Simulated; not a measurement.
# O8B4Ni2, r2SCAN: a self-consistent calculation at fixed positions

Program: an electronic-structure code (development build), plane waves with its own PAW datasets. The cell is strained, with displaced atoms. It was generated, and needn't be a real material.

## Input

Lengths are in Å, energies in eV and positions fractional. Keys for the starting density, mixing and convergence are left out.

```yaml
crystal:
  lattice:
    - [4.595259, 2.744905, -4.5e-05]
    - [4.595257, -2.744901, -3.5e-05]
    - [1.382227, 8.0e-06, -4.179412]
  atoms:
    - { symbol: O, position: [0.490962, 0.777995, 0.028754] }
    - { symbol: O, position: [0.190256, 0.528279, 0.47647] }
    - { symbol: O, position: [0.523984, 0.186714, 0.959452] }
    - { symbol: O, position: [0.829764, 0.470313, 0.527148] }
    - { symbol: B, position: [0.921872, 0.6841, 0.375435] }
    - { symbol: B, position: [0.276482, 0.081948, 0.146231] }
    - { symbol: B, position: [0.094655, 0.28918, 0.605392] }
    - { symbol: B, position: [0.716789, 0.952486, 0.855521] }
    - { symbol: Ni, position: [0.344108, 0.643869, 0.759346] }
    - { symbol: Ni, position: [0.639932, 0.345021, 0.25327] }
    - { symbol: O, position: [0.956395, 0.781873, 0.018799] }
    - { symbol: O, position: [0.22498, 0.067051, 0.469246] }
    - { symbol: O, position: [0.044268, 0.221529, 0.973255] }
    - { symbol: O, position: [0.770784, 0.926037, 0.552877] }
kpoints:
  mp_grid: { grid: [4, 4, 4], shift: [0.0, 0.0, 0.5] }
magnetization:
  spin_polarized: false
scf:
  occupations: { method: fermi_dirac }
  lower_state_search: "off"
hamiltonian:
  pseudopotentials: { kind: paw }
  xc: r2scan
basis:
  ecutwfc: 500
```

## Result

- Free energy: -16868.8893 eV per cell, -1204.9207 eV per atom (its zero depends on the PAW datasets)
- Energy extrapolated to zero smearing: -16868.7256 eV per cell
- Valence electrons: 96
- k-points at the start of the run: 32
- Spin: not polarised

Electrons near each atom are the smooth valence density's integral over a sphere (radii in Å: O 0.95, B 1.15, Ni 1.38). The spheres may overlap, only waves up to 11 Å⁻¹ are summed, and the values aren't ionic charges.

| Atom | Electrons |
|---|---|
| O 1 | 5.80 |
| O 2 | 6.05 |
| O 3 | 6.08 |
| O 4 | 6.16 |
| B 5 | 5.53 |
| B 6 | 4.94 |
| B 7 | 6.05 |
| B 8 | 6.02 |
| Ni 9 | 17.64 |
| Ni 10 | 17.49 |
| O 11 | 6.02 |
| O 12 | 6.24 |
| O 13 | 5.99 |
| O 14 | 6.12 |

Long-wave Fourier components of the smooth valence density, as its integral over the cell times exp(-iG·r), in electrons:

| h k l | d, Å | Re | Im |
|---|---|---|---|
| 0 1 0 | 4.647 | -12.0 | -0.62 |
| 1 0 0 | 4.647 | -10.4 | -0.86 |
| 1 1 0 | 4.363 | 17.3 | 2.62 |
| 0 0 1 | 4.179 | 0.28 | 1.29 |
| 1 1 1 | 3.643 | 1.93 | -0.15 |
| 1 0 1 | 3.403 | 10.0 | 1.11 |
| 0 1 1 | 3.403 | -12.4 | 1.55 |
| 0 1 -1 | 2.877 | 24.7 | 0.92 |
| 1 0 -1 | 2.877 | -23.7 | -0.95 |
| 1 -1 0 | 2.745 | -6.35 | 0.69 |
| 1 1 -1 | 2.633 | 4.77 | 0.65 |
| 1 2 0 | 2.570 | -22.3 | -0.35 |
| 2 1 0 | 2.570 | -22.1 | -3.14 |
| 2 1 1 | 2.524 | 24.3 | 2.45 |

This state isn't known to be the ground state.
